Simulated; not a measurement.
# Co3Ba2O6, r2SCAN: a self-consistent calculation at fixed positions

Program: an electronic-structure code (development build), plane waves with its own PAW datasets. The cell is a crystal's, with a point defect. It was generated, and needn't be a real material.

## Input

Lengths are in Å, energies in eV and positions fractional. Keys for the starting density, mixing and convergence are left out.

```yaml
crystal:
  lattice:
    - [5.927336, 0.05712, 0.07177]
    - [-2.914201, 4.988364, -0.102224]
    - [0.082567, -0.088125, 6.861341]
  atoms:
    - { symbol: Co, position: [0.505774, 0.011317, 0.333102] }
    - { symbol: Co, position: [0.003476, 0.473356, 0.683098] }
    - { symbol: Co, position: [0.513626, 0.493512, 0.000867] }
    - { symbol: Ba, position: [0.023856, 0.66026, 0.162856] }
    - { symbol: Ba, position: [0.334665, 0.34066, 0.496425] }
    - { symbol: O, position: [0.410456, 0.18489, 0.138542] }
    - { symbol: O, position: [0.812122, 0.21999, 0.489843] }
    - { symbol: O, position: [0.779781, 0.58779, 0.819013] }
    - { symbol: O, position: [0.175898, 0.407583, 0.836218] }
    - { symbol: O, position: [0.216134, 0.807538, 0.520772] }
    - { symbol: O, position: [0.584969, 0.783487, 0.188823] }
kpoints:
  mp_grid: { grid: [4, 4, 3], shift: [0.0, 0.5, 0.0] }
magnetization:
  spin_polarized: false
scf:
  occupations: { method: fermi_dirac }
  lower_state_search: "off"
hamiltonian:
  pseudopotentials: { kind: paw }
  xc: r2scan
total_charge: -1
basis:
  ecutwfc: 500
```

## Result

- Free energy: -30725.3621 eV per cell, -2793.2147 eV per atom (its zero depends on the PAW datasets)
- Energy extrapolated to zero smearing: -30725.1969 eV per cell
- Valence electrons: 108
- k-points at the start of the run: 24
- Spin: not polarised

Electrons near each atom are the smooth valence density's integral over a sphere (radii in Å: Co 1.39, Ba 1.40, O 0.95). The spheres may overlap, only waves up to 11 Å⁻¹ are summed, and the values aren't ionic charges.

| Atom | Electrons |
|---|---|
| Co 1 | 17.29 |
| Co 2 | 17.78 |
| Co 3 | 17.15 |
| Ba 4 | 7.42 |
| Ba 5 | 7.48 |
| O 6 | 5.67 |
| O 7 | 5.64 |
| O 8 | 5.63 |
| O 9 | 5.75 |
| O 10 | 5.61 |
| O 11 | 5.63 |

Long-wave Fourier components of the smooth valence density, as its integral over the cell times exp(-iG·r), in electrons:

| h k l | d, Å | Re | Im |
|---|---|---|---|
| 0 0 1 | 6.858 | -2.46 | -5.31 |
| 1 0 0 | 5.147 | -14.6 | -5.07 |
| 1 -1 0 | 5.057 | -16.7 | -4.15 |
| 0 1 0 | 5.015 | -24.5 | -4.16 |
| 1 -1 1 | 4.139 | 25.5 | -3.67 |
| 1 0 1 | 4.132 | -12.9 | 36.1 |
| 1 0 -1 | 4.101 | -14.0 | -26.8 |
| 0 1 -1 | 4.100 | -24.4 | 39.1 |
| 1 -1 -1 | 4.005 | 35.7 | -7.87 |
| 0 1 1 | 3.998 | -14.2 | -26.1 |
| 0 0 2 | 3.429 | -0.14 | -2.94 |
| 2 -1 0 | 2.963 | -20.5 | 3.66 |
| 1 1 0 | 2.937 | -19.8 | 1.60 |
| 1 -2 0 | 2.887 | -19.9 | -0.73 |

This state isn't known to be the ground state.
